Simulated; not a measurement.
# Zn6Bi2, PBE: a self-consistent calculation at fixed positions

Program: an electronic-structure code (development build), plane waves with its own PAW datasets. The cell is a known structure type with other elements put in, at an estimated volume. It was generated, and needn't be a real material.

## Input

Lengths are in Å, energies in eV and positions fractional. Keys for the starting density, mixing and convergence are left out.

```yaml
crystal:
  lattice:
    - [6.554264, 0.0, 0.0]
    - [-3.277132, 5.67616, 0.0]
    - [0.0, 0.0, 3.741489]
  atoms:
    - { symbol: Zn, position: [0.3877, 0.3019, 0.25] }
    - { symbol: Zn, position: [0.0858, 0.3877, 0.75] }
    - { symbol: Zn, position: [0.6981, 0.0858, 0.25] }
    - { symbol: Zn, position: [0.6123, 0.6981, 0.75] }
    - { symbol: Zn, position: [0.9142, 0.6123, 0.25] }
    - { symbol: Zn, position: [0.3019, 0.9142, 0.75] }
    - { symbol: Bi, position: [0.3333, 0.6667, 0.25] }
    - { symbol: Bi, position: [0.6666, 0.3333, 0.75] }
kpoints:
  mp_grid: { grid: [3, 3, 5], shift: [0.0, 0.0, 0.5] }
magnetization:
  spin_polarized: false
scf:
  occupations: { method: fermi_dirac, width: 0.0127 }
  lower_state_search: "off"
hamiltonian:
  pseudopotentials: { kind: paw }
  xc: pbe
basis:
  ecutwfc: 420
```

## Result

- Free energy: -44698.2794 eV per cell, -5587.2849 eV per atom (its zero depends on the PAW datasets)
- Energy extrapolated to zero smearing: -44698.2768 eV per cell
- Valence electrons: 102
- k-points at the start of the run: 15
- Spin: not polarised

Electrons near each atom are the smooth valence density's integral over a sphere (radii in Å: Zn 1.40, Bi 1.40). The spheres may overlap, only waves up to 11 Å⁻¹ are summed, and the values aren't ionic charges.

| Atom | Electrons |
|---|---|
| Zn 1 | 11.48 |
| Zn 2 | 11.48 |
| Zn 3 | 11.48 |
| Zn 4 | 11.48 |
| Zn 5 | 11.48 |
| Zn 6 | 11.48 |
| Bi 7 | 13.49 |
| Bi 8 | 13.49 |

Long-wave Fourier components of the smooth valence density, as its integral over the cell times exp(-iG·r), in electrons:

| h k l | d, Å | Re | Im |
|---|---|---|---|
| 0 1 0 | 5.676 | -16.9 | 0.00 |
| 1 0 0 | 5.676 | -16.9 | 0.00 |
| 1 -1 0 | 5.676 | -16.9 | 0.00 |
| 1 1 0 | 3.277 | -2.84 | 0.01 |
| 1 -2 0 | 3.277 | -2.84 | 0.01 |
| 2 -1 0 | 3.277 | -2.84 | 0.01 |
| 0 1 1 | 3.124 | 0.26 | 0.00 |
| 0 1 -1 | 3.124 | -0.26 | 0.00 |
| 1 0 1 | 3.124 | -0.26 | 0.00 |
| 1 0 -1 | 3.124 | 0.26 | 0.00 |
| 1 -1 1 | 3.124 | 0.26 | 0.00 |
| 1 -1 -1 | 3.124 | -0.26 | 0.00 |
| 0 2 0 | 2.838 | -9.98 | 0.00 |
| 2 0 0 | 2.838 | -9.97 | 0.00 |

This state isn't known to be the ground state.
